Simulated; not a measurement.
# Rh2O4, r2SCAN with spin-orbit coupling: a self-consistent calculation at fixed positions

Program: an electronic-structure code (development build), plane waves with its own PAW datasets. The cell is a known structure type with other elements put in, at an estimated volume. It was generated, and needn't be a real material.

## Input

Lengths are in Å, energies in eV and positions fractional. Keys for the starting density, mixing and convergence are left out.

```yaml
crystal:
  lattice:
    - [4.420388, 0.0, 0.0]
    - [0.0, 4.369351, 0.0]
    - [0.0, 0.0, 3.047816]
  atoms:
    - { symbol: Rh, position: [0.0, 0.0, 0.0], spin: 1, spin_axis: [0.0, 0.0, 1.0] }
    - { symbol: Rh, position: [0.5, 0.5, 0.5], spin: 1, spin_axis: [0.0, 0.0, 1.0] }
    - { symbol: O, position: [0.3101, 0.3005, 0.0] }
    - { symbol: O, position: [0.6899, 0.6995, 0.0] }
    - { symbol: O, position: [0.8101, 0.1995, 0.5] }
    - { symbol: O, position: [0.1899, 0.8005, 0.5] }
kpoints:
  mp_grid: { grid: [4, 4, 6], shift: [0.5, 0.0, 0.5] }
magnetization:
  noncollinear: true
  spin_orbit: true
scf:
  occupations: { method: fermi_dirac, width: 0.0369 }
hamiltonian:
  pseudopotentials: { kind: paw_fr }
  xc: r2scan
basis:
  ecutwfc: 500
```

## Result

- Free energy: -15086.2290 eV per cell, -2514.3715 eV per atom (its zero depends on the PAW datasets)
- Energy extrapolated to zero smearing: -15086.2233 eV per cell
- Valence electrons: 58
- k-points at the start of the run: 18
- Spin: spinor wavefunctions, with every site's spin moment under 0.01 μB

Electrons near each atom are the smooth valence density's integral over a sphere (radii in Å: Rh 1.40, O 0.95). The spheres may overlap, only waves up to 11 Å⁻¹ are summed, and the values aren't ionic charges.

| Atom | Electrons |
|---|---|
| Rh 1 | 17.29 |
| Rh 2 | 17.29 |
| O 3 | 5.81 |
| O 4 | 5.81 |
| O 5 | 5.81 |
| O 6 | 5.81 |

Long-wave Fourier components of the smooth valence density, as the integral over the cell of the density times exp(-iG·r), in electrons:

| h k l | d, Å | Re | Im |
|---|---|---|---|
| 1 1 0 | 3.107 | 23.5 | 0.00 |
| 1 -1 0 | 3.107 | 23.5 | 0.00 |
| 1 0 1 | 2.509 | 12.1 | 0.00 |
| 1 0 -1 | 2.509 | 12.1 | 0.00 |
| 0 1 1 | 2.500 | 12.9 | 0.00 |
| 0 1 -1 | 2.500 | 12.9 | 0.00 |
| 2 0 0 | 2.210 | 5.49 | 0.00 |
| 0 2 0 | 2.185 | 4.35 | 0.00 |
| 1 1 1 | 2.176 | -11.8 | 0.00 |
| 1 1 -1 | 2.176 | -11.8 | 0.00 |
| 1 -1 1 | 2.176 | 11.8 | 0.00 |
| 1 -1 -1 | 2.176 | 11.8 | 0.00 |
| 2 1 0 | 1.972 | 7.74 | 0.00 |
| 2 -1 0 | 1.972 | -7.74 | 0.00 |

This state isn't known to be the ground state.
